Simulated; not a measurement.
# CsF6Bi, a composed functional: a self-consistent calculation at fixed positions

Program: an electronic-structure code (development build), plane waves with its own PAW datasets. The cell is a slab in vacuum. It was generated, and needn't be a real material.

## Input

Lengths are in Å, energies in eV and positions fractional. Keys for the starting density, mixing and convergence are left out.

```yaml
crystal:
  lattice:
    - [5.193567, 0.0, 0.0]
    - [-0.530911, 5.188515, 0.0]
    - [0.0, 0.0, 20.80629625]
  atoms:
    - { symbol: Cs, position: [0.378211, 0.41336, 0.59146982] }
    - { symbol: F, position: [0.639637, 0.724917, 0.49710552] }
    - { symbol: F, position: [0.091196, 0.686763, 0.42688369] }
    - { symbol: F, position: [0.78767, 0.092483, 0.40853018] }
    - { symbol: F, position: [0.246059, 0.19985, 0.45156754] }
    - { symbol: F, position: [0.786682, 0.207399, 0.52608903] }
    - { symbol: F, position: [0.149039, 0.827189, 0.5443898] }
    - { symbol: Bi, position: [0.949491, 0.948714, 0.46923481] }
kpoints:
  mp_grid: { grid: [4, 4, 1], shift: [0.0, 0.5, 0.0] }
magnetization:
  spin_polarized: false
scf:
  occupations: { method: fermi_dirac }
  lower_state_search: "off"
hamiltonian:
  pseudopotentials: { kind: paw }
  xc: { exchange: r2scan, correlation: pbe }
efield:
  axis: 3
  dipole_correction: true
basis:
  ecutwfc: 500
```

## Result

- Free energy: -22952.8382 eV per cell, -2869.1048 eV per atom (its zero depends on the PAW datasets)
- Energy extrapolated to zero smearing: -22952.8382 eV per cell
- Valence electrons: 66
- k-points at the start of the run: 8
- Spin: not polarised

Electrons near each atom are the smooth valence density's integral over a sphere (radii in Å: Cs 1.40, F 0.96, Bi 1.40). The spheres may overlap, only waves up to 11 Å⁻¹ are summed, and the values aren't ionic charges.

| Atom | Electrons |
|---|---|
| Cs 1 | 6.69 |
| F 2 | 6.77 |
| F 3 | 6.82 |
| F 4 | 6.93 |
| F 5 | 6.76 |
| F 6 | 6.76 |
| F 7 | 6.77 |
| Bi 8 | 14.13 |

Long-wave Fourier components of the smooth valence density, as its integral over the cell times exp(-iG·r), in electrons:

| h k l | d, Å | Re | Im |
|---|---|---|---|
| 0 0 1 | 20.806 | -61.1 | -4.30 |
| 0 0 2 | 10.403 | 48.2 | 8.09 |
| 0 0 3 | 6.935 | -31.3 | -10.7 |
| 0 0 4 | 5.202 | 15.0 | 11.2 |
| 0 1 0 | 5.189 | 14.3 | 2.61 |
| 1 0 0 | 5.167 | 14.8 | 1.77 |
| 0 1 1 | 5.034 | -13.3 | -9.13 |
| 0 1 -1 | 5.034 | -14.7 | 2.84 |
| 1 0 1 | 5.014 | -10.9 | -8.34 |
| 1 0 -1 | 5.014 | -17.4 | 4.01 |
| 0 1 2 | 4.643 | 11.9 | 14.3 |
| 0 1 -2 | 4.643 | 14.0 | -5.45 |
| 1 0 2 | 4.627 | 7.48 | 13.6 |
| 1 0 -2 | 4.627 | 17.1 | -7.20 |

This state isn't known to be the ground state.
